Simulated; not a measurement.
# As2La6, PBE: a self-consistent calculation at fixed positions

Program: an electronic-structure code (development build), plane waves with its own PAW datasets. The cell is a known structure type with other elements put in, at an estimated volume. It was generated, and needn't be a real material.

## Input

Lengths are in Å, energies in eV and positions fractional. Keys for the starting density, mixing and convergence are left out.

```yaml
crystal:
  lattice:
    - [6.379805, 0.0, 0.0]
    - [0.0, 6.379805, 0.0]
    - [0.0, 0.0, 6.379805]
  atoms:
    - { symbol: As, position: [0.0, 0.0, 0.0] }
    - { symbol: As, position: [0.5, 0.5, 0.5] }
    - { symbol: La, position: [0.25, 0.0, 0.5] }
    - { symbol: La, position: [0.5, 0.75, 0.0] }
    - { symbol: La, position: [0.75, 0.0, 0.5] }
    - { symbol: La, position: [0.5, 0.25, 0.0] }
    - { symbol: La, position: [0.0, 0.5, 0.75] }
    - { symbol: La, position: [0.0, 0.5, 0.25] }
kpoints:
  mp_grid: { grid: [3, 3, 3], shift: [0.0, 0.0, 0.0] }
magnetization:
  spin_polarized: false
scf:
  occupations: { method: fermi_dirac }
  lower_state_search: "off"
hamiltonian:
  pseudopotentials: { kind: paw }
  xc: pbe
basis:
  ecutwfc: 420
```

## Result

- Free energy: -47216.1080 eV per cell, -5902.0135 eV per atom (its zero depends on the PAW datasets)
- Energy extrapolated to zero smearing: -47215.9315 eV per cell
- Valence electrons: 96
- k-points at the start of the run: 4
- Spin: not polarised

Electrons near each atom are the smooth valence density's integral over a sphere (radii in Å: As 1.40, La 1.40). The spheres may overlap, only waves up to 11 Å⁻¹ are summed, and the values aren't ionic charges.

| Atom | Electrons |
|---|---|
| As 1 | 13.83 |
| As 2 | 13.83 |
| La 3 | 8.29 |
| La 4 | 8.29 |
| La 5 | 8.29 |
| La 6 | 8.29 |
| La 7 | 8.29 |
| La 8 | 8.29 |

Long-wave Fourier components of the smooth valence density, as its integral over the cell times exp(-iG·r), in electrons:

| h k l | d, Å | Re | Im |
|---|---|---|---|
| 0 1 1 | 4.511 | 11.3 | 0.00 |
| 0 1 -1 | 4.511 | 11.3 | 0.00 |
| 1 0 1 | 4.511 | 11.3 | 0.00 |
| 1 0 -1 | 4.511 | 11.3 | 0.00 |
| 1 1 0 | 4.511 | 11.3 | 0.00 |
| 1 -1 0 | 4.511 | 11.3 | 0.00 |
| 0 0 2 | 3.190 | 30.2 | 0.00 |
| 0 2 0 | 3.190 | 30.2 | 0.00 |
| 2 0 0 | 3.190 | 30.2 | 0.00 |
| 0 1 2 | 2.853 | 14.3 | 0.00 |
| 0 1 -2 | 2.853 | 14.3 | 0.00 |
| 0 2 1 | 2.853 | -14.3 | 0.00 |
| 0 2 -1 | 2.853 | -14.3 | 0.00 |
| 1 0 2 | 2.853 | -14.3 | 0.00 |

This state isn't known to be the ground state.
